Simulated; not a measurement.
# O6TaGdBa2, r2SCAN: a self-consistent calculation at fixed positions

Program: an electronic-structure code (development build), plane waves with its own PAW datasets. The cell is a known structure type with other elements put in, at an estimated volume. It was generated, and needn't be a real material.

## Input

Lengths are in Å, energies in eV and positions fractional. Keys for the starting density, mixing and convergence are left out.

```yaml
crystal:
  lattice:
    - [0.0, 5.98710247, 0.0]
    - [5.98710247, 0.0, 0.0]
    - [2.99355124, 2.99355124, -4.24604033]
  atoms:
    - { symbol: O, position: [0.278, 0.242, 0.0] }
    - { symbol: O, position: [0.242, 0.722, 0.0] }
    - { symbol: O, position: [0.722, 0.758, 0.0] }
    - { symbol: O, position: [0.758, 0.278, 0.0] }
    - { symbol: Ta, position: [0.5, 0.5, 0.0] }
    - { symbol: O, position: [0.269, 0.269, 0.462] }
    - { symbol: O, position: [0.731, 0.731, 0.538] }
    - { symbol: Gd, position: [0.0, 0.0, 0.0] }
    - { symbol: Ba, position: [0.75, 0.25, 0.5] }
    - { symbol: Ba, position: [0.25, 0.75, 0.5] }
kpoints:
  mp_grid: { grid: [4, 4, 4], shift: [0.0, 0.0, 0.5] }
magnetization:
  spin_polarized: false
scf:
  occupations: { method: fermi_dirac, width: 0.0112 }
  lower_state_search: standard
hamiltonian:
  pseudopotentials: { kind: paw }
  xc: r2scan
basis:
  ecutwfc: 500
```

## Result

- Free energy: -34640.7027 eV per cell, -3464.0703 eV per atom (its zero depends on the PAW datasets)
- Energy extrapolated to zero smearing: -34640.6980 eV per cell
- Valence electrons: 87
- k-points at the start of the run: 32 (the crystal's symmetry wasn't imposed)
- Spin: not polarised

Electrons near each atom are the smooth valence density's integral over a sphere (radii in Å: O 0.95, Ta 1.40, Gd 1.40, Ba 1.40). The spheres may overlap, only waves up to 11 Å⁻¹ are summed, and the values aren't ionic charges.

| Atom | Electrons |
|---|---|
| O 1 | 5.75 |
| O 2 | 5.75 |
| O 3 | 5.75 |
| O 4 | 5.75 |
| Ta 5 | 11.74 |
| O 6 | 5.77 |
| O 7 | 5.77 |
| Gd 8 | 16.10 |
| Ba 9 | 7.35 |
| Ba 10 | 7.35 |

Long-wave Fourier components of the smooth valence density, as its integral over the cell times exp(-iG·r), in electrons:

| h k l | d, Å | Re | Im |
|---|---|---|---|
| 0 1 1 | 4.893 | 1.96 | 0.00 |
| 1 0 1 | 4.893 | 1.96 | 0.00 |
| 0 1 0 | 4.893 | 1.96 | 0.00 |
| 1 0 0 | 4.893 | 1.96 | 0.00 |
| 0 0 1 | 4.246 | 21.9 | 0.00 |
| 1 1 1 | 4.234 | 21.3 | 0.00 |
| 1 -1 0 | 4.234 | 21.3 | 0.00 |
| 1 1 2 | 2.998 | 14.6 | 0.00 |
| 1 -1 1 | 2.998 | 14.6 | 0.00 |
| 1 -1 -1 | 2.998 | 14.6 | 0.00 |
| 1 1 0 | 2.998 | 14.6 | 0.00 |
| 0 2 1 | 2.994 | 15.1 | 0.00 |
| 2 0 1 | 2.994 | 15.1 | 0.00 |
| 0 1 2 | 2.559 | 5.67 | 0.00 |

This state isn't known to be the ground state.
